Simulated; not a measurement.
# LaBAl2Ru2, PBE: a self-consistent calculation at fixed positions

Program: an electronic-structure code (development build), plane waves with its own PAW datasets. The cell matches entry 4315144 of the Crystallography Open Database, at 1.049 times its volume per atom.

## Input

Lengths are in Å, energies in eV and positions fractional. Keys for the starting density, mixing and convergence are left out.

```yaml
crystal:
  lattice:
    - [4.278457, 0.0, 0.0]
    - [0.0, 4.278457, 0.0]
    - [0.0, 0.0, 5.752672]
  atoms:
    - { symbol: La, position: [0.0, 0.0, 0.5] }
    - { symbol: B, position: [0.0, 0.0, 0.0] }
    - { symbol: Al, position: [0.5, 0.5, 0.2537] }
    - { symbol: Al, position: [0.5, 0.5, 0.7463] }
    - { symbol: Ru, position: [0.0, 0.5, 0.0] }
    - { symbol: Ru, position: [0.5, 0.0, 0.0] }
kpoints:
  mp_grid: { grid: [4, 4, 3], shift: [0.0, 0.0, 0.0] }
magnetization:
  spin_polarized: false
scf:
  occupations: { method: fermi_dirac }
  lower_state_search: "off"
hamiltonian:
  pseudopotentials: { kind: paw }
  xc: pbe
basis:
  ecutwfc: 420
```

## Result

- Free energy: -19242.1127 eV per cell, -3207.0188 eV per atom (its zero depends on the PAW datasets)
- Energy extrapolated to zero smearing: -19242.0742 eV per cell
- Valence electrons: 52
- k-points at the start of the run: 12
- Spin: not polarised

Electrons near each atom are the smooth valence density's integral over a sphere (radii in Å: La 1.40, B 1.15, Al 1.40, Ru 1.40). The spheres may overlap, only waves up to 11 Å⁻¹ are summed, and the values aren't ionic charges.

| Atom | Electrons |
|---|---|
| La 1 | 8.19 |
| B 2 | 3.01 |
| Al 3 | 2.29 |
| Al 4 | 2.29 |
| Ru 5 | 15.34 |
| Ru 6 | 15.34 |

Long-wave Fourier components of the smooth valence density, as its integral over the cell times exp(-iG·r), in electrons:

| h k l | d, Å | Re | Im |
|---|---|---|---|
| 0 0 1 | 5.753 | 22.0 | 0.00 |
| 0 1 0 | 4.279 | 5.69 | 0.00 |
| 1 0 0 | 4.279 | 5.69 | 0.00 |
| 0 1 1 | 3.433 | -3.24 | 0.00 |
| 0 1 -1 | 3.433 | -3.24 | 0.00 |
| 1 0 1 | 3.433 | -3.24 | 0.00 |
| 1 0 -1 | 3.433 | -3.24 | 0.00 |
| 1 1 0 | 3.025 | -13.0 | 0.00 |
| 1 -1 0 | 3.025 | -13.0 | 0.00 |
| 0 0 2 | 2.876 | 22.5 | 0.00 |
| 1 1 1 | 2.678 | -19.3 | 0.00 |
| 1 1 -1 | 2.678 | -19.3 | 0.00 |
| 1 -1 1 | 2.678 | -19.3 | 0.00 |
| 1 -1 -1 | 2.678 | -19.3 | 0.00 |

This state isn't known to be the ground state.
